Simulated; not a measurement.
# Cu5Sm, RPBE: a self-consistent calculation at fixed positions

Program: an electronic-structure code (development build), plane waves with its own PAW datasets. The cell is a known structure type with other elements put in, at an estimated volume. It was generated, and needn't be a real material.

## Input

Lengths are in Å, energies in eV and positions fractional. Keys for the starting density, mixing and convergence are left out.

```yaml
crystal:
  lattice:
    - [0.0, 3.52488929, 3.52488929]
    - [3.52488929, 0.0, 3.52488929]
    - [3.52488929, 3.52488929, 0.0]
  atoms:
    - { symbol: Cu, position: [0.625, 0.625, 0.625] }
    - { symbol: Cu, position: [0.125, 0.625, 0.625] }
    - { symbol: Cu, position: [0.625, 0.625, 0.125] }
    - { symbol: Cu, position: [0.625, 0.125, 0.625] }
    - { symbol: Sm, position: [0.0, 0.0, 0.0] }
    - { symbol: Cu, position: [0.25, 0.25, 0.25] }
kpoints:
  mp_grid: { grid: [5, 5, 5], shift: [0.0, 0.0, 0.0] }
magnetization:
  spin_polarized: false
scf:
  occupations: { method: fermi_dirac }
  lower_state_search: "off"
hamiltonian:
  pseudopotentials: { kind: paw }
  xc: rpbe
basis:
  ecutwfc: 420
```

## Result

- Free energy: -41403.0860 eV per cell, -6900.5143 eV per atom (its zero depends on the PAW datasets)
- Energy extrapolated to zero smearing: -41402.6816 eV per cell
- Valence electrons: 111
- k-points at the start of the run: 10
- Spin: not polarised

Electrons near each atom are the smooth valence density's integral over a sphere (radii in Å: Cu 1.40, Sm 1.40). The spheres may overlap, only waves up to 11 Å⁻¹ are summed, and the values aren't ionic charges.

| Atom | Electrons |
|---|---|
| Cu 1 | 18.74 |
| Cu 2 | 18.74 |
| Cu 3 | 18.74 |
| Cu 4 | 18.74 |
| Sm 5 | 13.71 |
| Cu 6 | 18.21 |

Long-wave Fourier components of the smooth valence density, as the integral over the cell of the density times exp(-iG·r), in electrons:

| h k l | d, Å | Re | Im |
|---|---|---|---|
| 0 0 1 | 4.070 | -11.9 | 6.73 |
| 0 1 0 | 4.070 | -11.9 | 6.73 |
| 1 0 0 | 4.070 | -11.9 | 6.73 |
| 1 1 1 | 4.070 | -11.9 | -6.73 |
| 0 1 1 | 3.525 | -5.59 | 0.00 |
| 1 0 1 | 3.525 | -5.59 | 0.00 |
| 1 1 0 | 3.525 | -5.59 | 0.00 |
| 1 2 1 | 2.493 | 20.2 | 0.00 |
| 2 1 1 | 2.493 | 20.2 | 0.00 |
| 0 1 -1 | 2.493 | 20.2 | 0.00 |
| 1 0 -1 | 2.493 | 20.2 | 0.00 |
| 1 1 2 | 2.493 | 20.2 | 0.00 |
| 1 -1 0 | 2.493 | 20.2 | 0.00 |
| 0 1 2 | 2.126 | 22.4 | 28.7 |

This state isn't known to be the ground state. Spin polarisation was switched off, and a magnetic state may lie much lower.
